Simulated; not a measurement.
# C2H, r2SCAN: a self-consistent calculation at fixed positions

Program: an electronic-structure code (development build), plane waves with its own PAW datasets. The system is an isolated atom, molecule or cluster in a periodic box.

## Input

Lengths are in Å, energies in eV and positions fractional. Keys for the starting density, mixing and convergence are left out.

```yaml
crystal:
  lattice:
    - [9.971833, 0.0, 0.0]
    - [0.0, 9.072362, 0.0]
    - [0.0, 0.0, 10.104295]
  atoms:
    - { symbol: C, position: [0.50337224, 0.507313117, 0.493227538] }
    - { symbol: C, position: [0.419186555, 0.53224853, 0.576801996], spin: 1.0 }
    - { symbol: H, position: [0.580813445, 0.46775147, 0.423198004] }
kpoints:
  mp_grid: { grid: [1, 1, 1], shift: [0.0, 0.0, 0.0] }
magnetization:
  spin_polarized: true
scf:
  occupations: { method: fermi_dirac, width: 0.0177 }
hamiltonian:
  pseudopotentials: { kind: paw }
  xc: r2scan
basis:
  ecutwfc: 500
```

## Result

- Free energy: -513.2545 eV per cell, -171.0848 eV per atom (its zero depends on the PAW datasets)
- Energy extrapolated to zero smearing: -513.2545 eV per cell
- Valence electrons: 9
- k-points at the start of the run: 1
- Spin: collinear
- Total spin moment of the cell: about 1.0 μB

Electrons near each atom are the smooth valence density's integral over a sphere (radii in Å: C 1.06, H 0.66). The spheres may overlap, only waves up to 11 Å⁻¹ are summed, and the values aren't ionic charges. The spin moments are the program's own, from other spheres that don't overlap.

| Atom | Electrons | Spin moment, μB |
|---|---|---|
| C 1 | 4.43 | -0.02 |
| C 2 | 4.00 | 0.32 |
| H 3 | 0.80 | 0.01 |

Long-wave Fourier components of the smooth valence density, as its integral over the cell times exp(-iG·r), in electrons:

| h k l | d, Å | Re | Im |
|---|---|---|---|
| 0 0 1 | 10.104 | -8.03 | 1.21 |
| 1 0 0 | 9.972 | -7.97 | -1.36 |
| 0 1 0 | 9.072 | -8.31 | 0.75 |
| 1 0 1 | 7.098 | 8.04 | 0.14 |
| 1 0 -1 | 7.098 | 6.25 | 2.13 |
| 0 1 1 | 6.751 | 7.08 | -1.75 |
| 0 1 -1 | 6.751 | 7.78 | 0.44 |
| 1 1 0 | 6.711 | 7.75 | 0.58 |
| 1 -1 0 | 6.711 | 7.01 | 1.88 |
| 1 1 1 | 5.590 | -7.47 | 0.53 |
| 1 1 -1 | 5.590 | -6.40 | -1.46 |
| 1 -1 1 | 5.590 | -7.43 | -0.80 |
| 1 -1 -1 | 5.590 | -5.18 | -2.40 |
| 0 0 2 | 5.052 | 5.68 | -1.76 |

This state isn't known to be the ground state.
